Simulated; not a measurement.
# Ag2P2Ba2, PBE: a self-consistent calculation at fixed positions

Program: an electronic-structure code (development build), plane waves with its own PAW datasets. The cell is a known structure type with other elements put in, at an estimated volume. It was generated, and needn't be a real material.

## Input

Lengths are in Å, energies in eV and positions fractional. Keys for the starting density, mixing and convergence are left out.

```yaml
crystal:
  lattice:
    - [2.335318, 4.044885, 0.0]
    - [-2.335318, 4.044885, 0.0]
    - [0.0, 0.0, 8.861365]
  atoms:
    - { symbol: Ag, position: [0.0, 0.0, 0.0] }
    - { symbol: Ag, position: [0.0, 0.0, 0.5] }
    - { symbol: P, position: [0.3333, 0.3334, 0.75] }
    - { symbol: P, position: [0.6666, 0.6667, 0.25] }
    - { symbol: Ba, position: [0.3333, 0.3334, 0.25] }
    - { symbol: Ba, position: [0.6666, 0.6667, 0.75] }
kpoints:
  mp_grid: { grid: [5, 5, 2], shift: [0.0, 0.0, 0.5] }
magnetization:
  spin_polarized: false
scf:
  occupations: { method: fermi_dirac }
  lower_state_search: "off"
hamiltonian:
  pseudopotentials: { kind: paw }
  xc: pbe
basis:
  ecutwfc: 420
```

## Result

- Free energy: -28589.9674 eV per cell, -4764.9946 eV per atom (its zero depends on the PAW datasets)
- Energy extrapolated to zero smearing: -28589.9275 eV per cell
- Valence electrons: 68
- k-points at the start of the run: 9
- Spin: not polarised

Electrons near each atom are the smooth valence density's integral over a sphere (radii in Å: Ag 1.40, P 1.39, Ba 1.40). The spheres may overlap, only waves up to 11 Å⁻¹ are summed, and the values aren't ionic charges.

| Atom | Electrons |
|---|---|
| Ag 1 | 17.87 |
| Ag 2 | 17.87 |
| P 3 | 4.44 |
| P 4 | 4.44 |
| Ba 5 | 7.59 |
| Ba 6 | 7.59 |

Long-wave Fourier components of the smooth valence density, as its integral over the cell times exp(-iG·r), in electrons:

| h k l | d, Å | Re | Im |
|---|---|---|---|
| 0 0 2 | 4.431 | 12.7 | 0.00 |
| 0 1 0 | 4.045 | 21.8 | 0.00 |
| 1 0 0 | 4.045 | 21.8 | 0.00 |
| 1 1 0 | 4.045 | 21.8 | 0.00 |
| 0 1 1 | 3.680 | -3.63 | 0.00 |
| 0 1 -1 | 3.680 | 3.63 | 0.00 |
| 1 0 1 | 3.680 | -3.63 | 0.00 |
| 1 0 -1 | 3.680 | 3.63 | 0.00 |
| 1 1 1 | 3.680 | 3.63 | 0.00 |
| 1 1 -1 | 3.680 | -3.63 | 0.00 |
| 0 1 2 | 2.987 | 30.4 | 0.00 |
| 0 1 -2 | 2.987 | 30.4 | 0.00 |
| 1 0 2 | 2.987 | 30.4 | 0.00 |
| 1 0 -2 | 2.987 | 30.4 | 0.00 |

This state isn't known to be the ground state.
